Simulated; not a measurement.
# O4Al2Zn2, a composed functional: a self-consistent calculation at fixed positions

Program: an electronic-structure code (development build), plane waves with its own PAW datasets. The cell is a known structure type with other elements put in, at an estimated volume. It was generated, and needn't be a real material.

## Input

Lengths are in Å, energies in eV and positions fractional. Keys for the starting density, mixing and convergence are left out.

```yaml
crystal:
  lattice:
    - [0.0, 3.331314, 3.331314]
    - [3.331314, 0.0, 3.331314]
    - [3.331314, 3.331314, 0.0]
  atoms:
    - { symbol: O, position: [0.125, 0.125, 0.125] }
    - { symbol: O, position: [0.625, 0.125, 0.125] }
    - { symbol: O, position: [0.125, 0.125, 0.625] }
    - { symbol: O, position: [0.125, 0.625, 0.125] }
    - { symbol: Al, position: [0.0, 0.0, 0.0] }
    - { symbol: Al, position: [0.25, 0.25, 0.25] }
    - { symbol: Zn, position: [0.5, 0.5, 0.5] }
    - { symbol: Zn, position: [0.75, 0.75, 0.75] }
kpoints:
  mp_grid: { grid: [5, 5, 5], shift: [0.0, 0.0, 0.0] }
magnetization:
  spin_polarized: false
scf:
  occupations: { method: cold, width: 0.0881 }
  lower_state_search: "off"
hamiltonian:
  pseudopotentials: { kind: paw }
  xc: { exchange: r2scan, correlation: pbe }
basis:
  ecutwfc: 500
```

## Result

- Free energy: -9993.8690 eV per cell, -1249.2336 eV per atom (its zero depends on the PAW datasets)
- Energy extrapolated to zero smearing: -9993.8682 eV per cell
- Valence electrons: 54
- k-points at the start of the run: 10
- Spin: not polarised

Electrons near each atom are the smooth valence density's integral over a sphere (radii in Å: O 0.95, Al 1.40, Zn 1.40). The spheres may overlap, only waves up to 11 Å⁻¹ are summed, and the values aren't ionic charges.

| Atom | Electrons |
|---|---|
| O 1 | 6.24 |
| O 2 | 6.24 |
| O 3 | 6.24 |
| O 4 | 6.24 |
| Al 5 | 10.78 |
| Al 6 | 10.78 |
| Zn 7 | 10.87 |
| Zn 8 | 10.87 |

Long-wave Fourier components of the smooth valence density, as its integral over the cell times exp(-iG·r), in electrons:

| h k l | d, Å | Re | Im |
|---|---|---|---|
| 0 1 0 | 3.847 | -0.88 | 0.88 |
| 1 0 0 | 3.847 | -0.88 | 0.88 |
| 0 0 1 | 3.847 | -0.88 | 0.88 |
| 1 1 1 | 3.847 | -0.88 | -0.88 |
| 1 -1 0 | 2.356 | 14.8 | 0.00 |
| 0 1 -1 | 2.356 | 14.8 | 0.00 |
| 1 0 -1 | 2.356 | 14.8 | 0.00 |
| 1 2 1 | 2.356 | 14.8 | 0.00 |
| 2 1 1 | 2.356 | 14.8 | 0.00 |
| 1 1 2 | 2.356 | 14.8 | 0.00 |
| 0 2 1 | 2.009 | -11.1 | -11.1 |
| 2 0 1 | 2.009 | -11.1 | -11.1 |
| 0 1 2 | 2.009 | -11.1 | -11.1 |
| 1 0 2 | 2.009 | -11.1 | -11.1 |

This state isn't known to be the ground state.
